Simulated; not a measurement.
# Al2B2O6, r2SCAN: a self-consistent calculation at fixed positions

Program: an electronic-structure code (development build), plane waves with its own PAW datasets. The cell matches entry 9011183 of the Crystallography Open Database, at 1.013 times its volume per atom.

## Input

Lengths are in Å, energies in eV and positions fractional. Keys for the starting density, mixing and convergence are left out.

```yaml
crystal:
  lattice:
    - [4.482448, 0.0, 0.0]
    - [-2.241224, 3.88192, 0.0]
    - [-2.241224, 1.293973, 4.600811]
  atoms:
    - { symbol: Al, position: [0.0, 0.0, 0.0] }
    - { symbol: Al, position: [0.5, 0.5, 0.5] }
    - { symbol: B, position: [0.25, 0.75, 0.75] }
    - { symbol: B, position: [0.75, 0.25, 0.25] }
    - { symbol: O, position: [0.94064, 0.75, 0.75] }
    - { symbol: O, position: [0.25, 0.44064, 0.75] }
    - { symbol: O, position: [0.55936, 0.05936, 0.75] }
    - { symbol: O, position: [0.05936, 0.25, 0.25] }
    - { symbol: O, position: [0.75, 0.55936, 0.25] }
    - { symbol: O, position: [0.44064, 0.94064, 0.25] }
kpoints:
  mp_grid: { grid: [5, 5, 4], shift: [0.0, 0.0, 0.5] }
magnetization:
  spin_polarized: false
scf:
  occupations: { method: gaussian, width: 0.1625 }
  lower_state_search: "off"
hamiltonian:
  pseudopotentials: { kind: paw }
  xc: r2scan
basis:
  ecutwfc: 500
```

## Result

- Free energy: -4819.3787 eV per cell, -481.9379 eV per atom (its zero depends on the PAW datasets)
- Energy extrapolated to zero smearing: -4819.3787 eV per cell
- Valence electrons: 48
- k-points at the start of the run: 30
- Spin: not polarised

Electrons near each atom are the smooth valence density's integral over a sphere (radii in Å: Al 1.40, B 1.15, O 0.95). The spheres may overlap, only waves up to 11 Å⁻¹ are summed, and the values aren't ionic charges.

| Atom | Electrons |
|---|---|
| Al 1 | 3.46 |
| Al 2 | 3.46 |
| B 3 | 5.19 |
| B 4 | 5.19 |
| O 5 | 6.01 |
| O 6 | 6.01 |
| O 7 | 6.01 |
| O 8 | 6.01 |
| O 9 | 6.01 |
| O 10 | 6.01 |

Long-wave Fourier components of the smooth valence density, as its integral over the cell times exp(-iG·r), in electrons:

| h k l | d, Å | Re | Im |
|---|---|---|---|
| 1 -1 0 | 3.383 | -4.04 | 0.00 |
| 0 1 1 | 3.383 | -4.04 | 0.00 |
| 1 0 -1 | 3.383 | -4.04 | 0.00 |
| 0 1 -1 | 2.579 | 4.25 | 0.00 |
| 1 0 1 | 2.579 | 4.25 | 0.00 |
| 1 -1 -2 | 2.579 | 4.25 | 0.00 |
| 0 0 2 | 2.300 | -23.5 | 0.00 |
| 1 1 0 | 2.241 | -9.24 | 0.00 |
| 1 -2 -1 | 2.241 | -9.24 | 0.00 |
| 2 -1 -1 | 2.241 | -9.24 | 0.00 |
| 1 1 1 | 2.015 | -15.9 | 0.00 |
| 1 1 -1 | 2.015 | 15.9 | 0.00 |
| 1 -2 0 | 2.015 | -15.9 | 0.00 |
| 1 -2 -2 | 2.015 | 15.9 | 0.00 |

This state isn't known to be the ground state.
